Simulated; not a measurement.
# La2Ru4, r2SCAN: a self-consistent calculation at fixed positions

Program: an electronic-structure code (development build), plane waves with its own PAW datasets. The cell is a known structure type with other elements put in, at an estimated volume. It was generated, and needn't be a real material.

## Input

Lengths are in Å, energies in eV and positions fractional. Keys for the starting density, mixing and convergence are left out.

```yaml
crystal:
  lattice:
    - [0.0, 3.799765, 3.799765]
    - [3.799765, 0.0, 3.799765]
    - [3.799765, 3.799765, 0.0]
  atoms:
    - { symbol: La, position: [0.0, 0.0, 0.0] }
    - { symbol: La, position: [0.25, 0.25, 0.25] }
    - { symbol: Ru, position: [0.625, 0.625, 0.625] }
    - { symbol: Ru, position: [0.125, 0.625, 0.625] }
    - { symbol: Ru, position: [0.625, 0.625, 0.125] }
    - { symbol: Ru, position: [0.625, 0.125, 0.625] }
kpoints:
  mp_grid: { grid: [4, 4, 4], shift: [0.0, 0.0, 0.0] }
magnetization:
  spin_polarized: false
scf:
  occupations: { method: fermi_dirac }
  lower_state_search: "off"
hamiltonian:
  pseudopotentials: { kind: paw }
  xc: r2scan
basis:
  ecutwfc: 500
```

## Result

- Free energy: -36092.7606 eV per cell, -6015.4601 eV per atom (its zero depends on the PAW datasets)
- Energy extrapolated to zero smearing: -36092.6281 eV per cell
- Valence electrons: 86
- k-points at the start of the run: 8
- Spin: not polarised

Electrons near each atom are the smooth valence density's integral over a sphere (radii in Å: La 1.40, Ru 1.40). The spheres may overlap, only waves up to 11 Å⁻¹ are summed, and the values aren't ionic charges.

| Atom | Electrons |
|---|---|
| La 1 | 8.43 |
| La 2 | 8.43 |
| Ru 3 | 15.30 |
| Ru 4 | 15.30 |
| Ru 5 | 15.30 |
| Ru 6 | 15.30 |

Long-wave Fourier components of the smooth valence density, as its integral over the cell times exp(-iG·r), in electrons:

| h k l | d, Å | Re | Im |
|---|---|---|---|
| 1 1 1 | 4.388 | -11.1 | -11.1 |
| 0 0 1 | 4.388 | -11.1 | 11.1 |
| 0 1 0 | 4.388 | -11.1 | 11.1 |
| 1 0 0 | 4.388 | -11.1 | 11.1 |
| 1 1 2 | 2.687 | 6.29 | 0.00 |
| 1 2 1 | 2.687 | 6.29 | 0.00 |
| 1 -1 0 | 2.687 | 6.29 | 0.00 |
| 2 1 1 | 2.687 | 6.29 | 0.00 |
| 0 1 -1 | 2.687 | 6.29 | 0.00 |
| 1 0 -1 | 2.687 | 6.29 | 0.00 |
| 0 2 1 | 2.291 | 12.3 | 12.3 |
| 1 2 2 | 2.291 | 12.3 | -12.3 |
| 2 0 1 | 2.291 | 12.3 | 12.3 |
| 2 1 2 | 2.291 | 12.3 | -12.3 |

This state isn't known to be the ground state.
